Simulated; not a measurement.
# Sc4Se6, PBE: a self-consistent calculation at fixed positions

Program: an electronic-structure code (development build), plane waves with its own PAW datasets. The cell is a known structure type with other elements put in, then strained and with its atoms displaced. It was generated, and needn't be a real material.

## Input

Lengths are in Å, energies in eV and positions fractional. Keys for the starting density, mixing and convergence are left out.

```yaml
crystal:
  lattice:
    - [3.915027, -0.135651, -0.028454]
    - [2.176544, -6.398237, -0.00787]
    - [0.069656, 0.009638, -9.42885]
  atoms:
    - { symbol: Sc, position: [0.748276, 0.504113, 0.742984] }
    - { symbol: Sc, position: [0.232486, 0.506271, 0.252726] }
    - { symbol: Sc, position: [0.982642, 0.006383, 0.99941] }
    - { symbol: Sc, position: [0.024952, 0.998471, 0.505807] }
    - { symbol: Se, position: [0.367214, 0.286873, 0.935564] }
    - { symbol: Se, position: [0.639177, 0.724794, 0.440487] }
    - { symbol: Se, position: [0.630762, 0.723402, 0.05874] }
    - { symbol: Se, position: [0.375764, 0.28109, 0.555023] }
    - { symbol: Se, position: [0.076192, 0.844649, 0.748518] }
    - { symbol: Se, position: [0.894874, 0.165661, 0.244398] }
kpoints:
  mp_grid: { grid: [5, 3, 2], shift: [0.0, 0.5, 0.5] }
magnetization:
  spin_polarized: false
scf:
  occupations: { method: fermi_dirac }
  lower_state_search: "off"
hamiltonian:
  pseudopotentials: { kind: paw }
  xc: pbe
basis:
  ecutwfc: 420
```

## Result

- Free energy: -41372.8138 eV per cell, -4137.2814 eV per atom (its zero depends on the PAW datasets)
- Energy extrapolated to zero smearing: -41372.8082 eV per cell
- Valence electrons: 140
- k-points at the start of the run: 15
- Spin: not polarised

Electrons near each atom are the smooth valence density's integral over a sphere (radii in Å: Sc 1.40, Se 1.40). The spheres may overlap, only waves up to 11 Å⁻¹ are summed, and the values aren't ionic charges.

| Atom | Electrons |
|---|---|
| Sc 1 | 9.20 |
| Sc 2 | 9.21 |
| Sc 3 | 9.66 |
| Sc 4 | 9.67 |
| Se 5 | 15.05 |
| Se 6 | 15.09 |
| Se 7 | 15.05 |
| Se 8 | 15.07 |
| Se 9 | 15.17 |
| Se 10 | 15.13 |

Long-wave Fourier components of the smooth valence density, as the integral over the cell of the density times exp(-iG·r), in electrons:

| h k l | d, Å | Re | Im |
|---|---|---|---|
| 0 0 1 | 9.428 | -0.51 | 0.51 |
| 0 1 0 | 6.319 | 4.80 | 0.08 |
| 0 1 -1 | 5.256 | 3.76 | -1.17 |
| 0 1 1 | 5.242 | -3.38 | 0.00 |
| 0 0 2 | 4.714 | 12.8 | -0.95 |
| 1 1 0 | 3.808 | 6.94 | 2.09 |
| 0 1 -2 | 3.784 | 9.03 | 1.19 |
| 0 1 2 | 3.773 | 9.72 | -1.11 |
| 1 0 0 | 3.663 | 2.44 | 2.25 |
| 1 1 1 | 3.548 | -9.37 | 1.44 |
| 1 1 -1 | 3.515 | 11.1 | 0.06 |
| 1 0 1 | 3.431 | 12.2 | 1.70 |
| 1 0 -1 | 3.397 | -11.4 | 1.08 |
| 0 2 0 | 3.159 | -25.5 | 1.52 |

This state isn't known to be the ground state.
